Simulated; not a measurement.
# S8Sb4Cd4, PBE: a self-consistent calculation at fixed positions

Program: an electronic-structure code (development build), plane waves with its own PAW datasets. The cell is a known structure type with other elements put in, then strained and with its atoms displaced. It was generated, and needn't be a real material.

## Input

Lengths are in Å, energies in eV and positions fractional. Keys for the starting density, mixing and convergence are left out.

```yaml
crystal:
  lattice:
    - [6.874602, 0.000222, 0.092543]
    - [0.000127, 3.974385, -0.003371]
    - [0.176983, -0.01126, 13.229915]
  atoms:
    - { symbol: S, position: [0.397482, 0.247438, 0.258787] }
    - { symbol: S, position: [0.120948, 0.734539, 0.754675] }
    - { symbol: S, position: [0.892299, 0.25097, 0.246114] }
    - { symbol: S, position: [0.603802, 0.734391, 0.751992] }
    - { symbol: Sb, position: [0.131781, 0.759536, 0.358692] }
    - { symbol: Sb, position: [0.357878, 0.287006, 0.851729] }
    - { symbol: Sb, position: [0.639679, 0.740224, 0.138321] }
    - { symbol: Sb, position: [0.859199, 0.250827, 0.640184] }
    - { symbol: S, position: [0.240626, 0.740042, 0.03392] }
    - { symbol: S, position: [0.23584, 0.260629, 0.527872] }
    - { symbol: S, position: [0.727623, 0.752484, 0.470081] }
    - { symbol: S, position: [0.75976, 0.263121, 0.974249] }
    - { symbol: Cd, position: [0.135395, 0.21744, 0.109418] }
    - { symbol: Cd, position: [0.378819, 0.751892, 0.604377] }
    - { symbol: Cd, position: [0.626045, 0.256814, 0.387989] }
    - { symbol: Cd, position: [0.890868, 0.743686, 0.887839] }
kpoints:
  mp_grid: { grid: [3, 5, 2], shift: [0.0, 0.5, 0.0] }
magnetization:
  spin_polarized: false
scf:
  occupations: { method: fermi_dirac }
  lower_state_search: "off"
hamiltonian:
  pseudopotentials: { kind: paw }
  xc: pbe
basis:
  ecutwfc: 420
```

## Result

- Free energy: -66172.6307 eV per cell, -4135.7894 eV per atom (its zero depends on the PAW datasets)
- Energy extrapolated to zero smearing: -66172.4703 eV per cell
- Valence electrons: 188
- k-points at the start of the run: 16
- Spin: not polarised

Electrons near each atom are the smooth valence density's integral over a sphere (radii in Å: S 1.32, Sb 1.40, Cd 1.40). The spheres may overlap, only waves up to 11 Å⁻¹ are summed, and the values aren't ionic charges.

| Atom | Electrons |
|---|---|
| S 1 | 5.30 |
| S 2 | 5.34 |
| S 3 | 5.29 |
| S 4 | 5.25 |
| Sb 5 | 12.76 |
| Sb 6 | 12.80 |
| Sb 7 | 12.75 |
| Sb 8 | 12.78 |
| S 9 | 5.43 |
| S 10 | 5.31 |
| S 11 | 5.38 |
| S 12 | 5.31 |
| Cd 13 | 19.00 |
| Cd 14 | 18.85 |
| Cd 15 | 19.01 |
| Cd 16 | 18.92 |

Long-wave Fourier components of the smooth valence density, as its integral over the cell times exp(-iG·r), in electrons:

| h k l | d, Å | Re | Im |
|---|---|---|---|
| 0 0 1 | 13.226 | -0.71 | -0.33 |
| 1 0 0 | 6.873 | 0.61 | -1.70 |
| 0 0 2 | 6.613 | 1.69 | 0.44 |
| 1 0 1 | 6.167 | 20.9 | -0.38 |
| 1 0 -1 | 6.033 | 19.0 | -2.41 |
| 1 0 2 | 4.830 | -16.4 | 1.75 |
| 1 0 -2 | 4.703 | 16.7 | -2.28 |
| 0 0 3 | 4.409 | -2.02 | -1.76 |
| 0 1 0 | 3.974 | -1.90 | 0.56 |
| 0 1 -1 | 3.808 | 18.2 | 5.12 |
| 0 1 1 | 3.804 | -18.6 | -4.05 |
| 1 0 3 | 3.757 | 2.33 | 4.82 |
| 1 0 -3 | 3.666 | 3.10 | 1.02 |
| 1 1 0 | 3.441 | 4.56 | -1.40 |

This state isn't known to be the ground state.
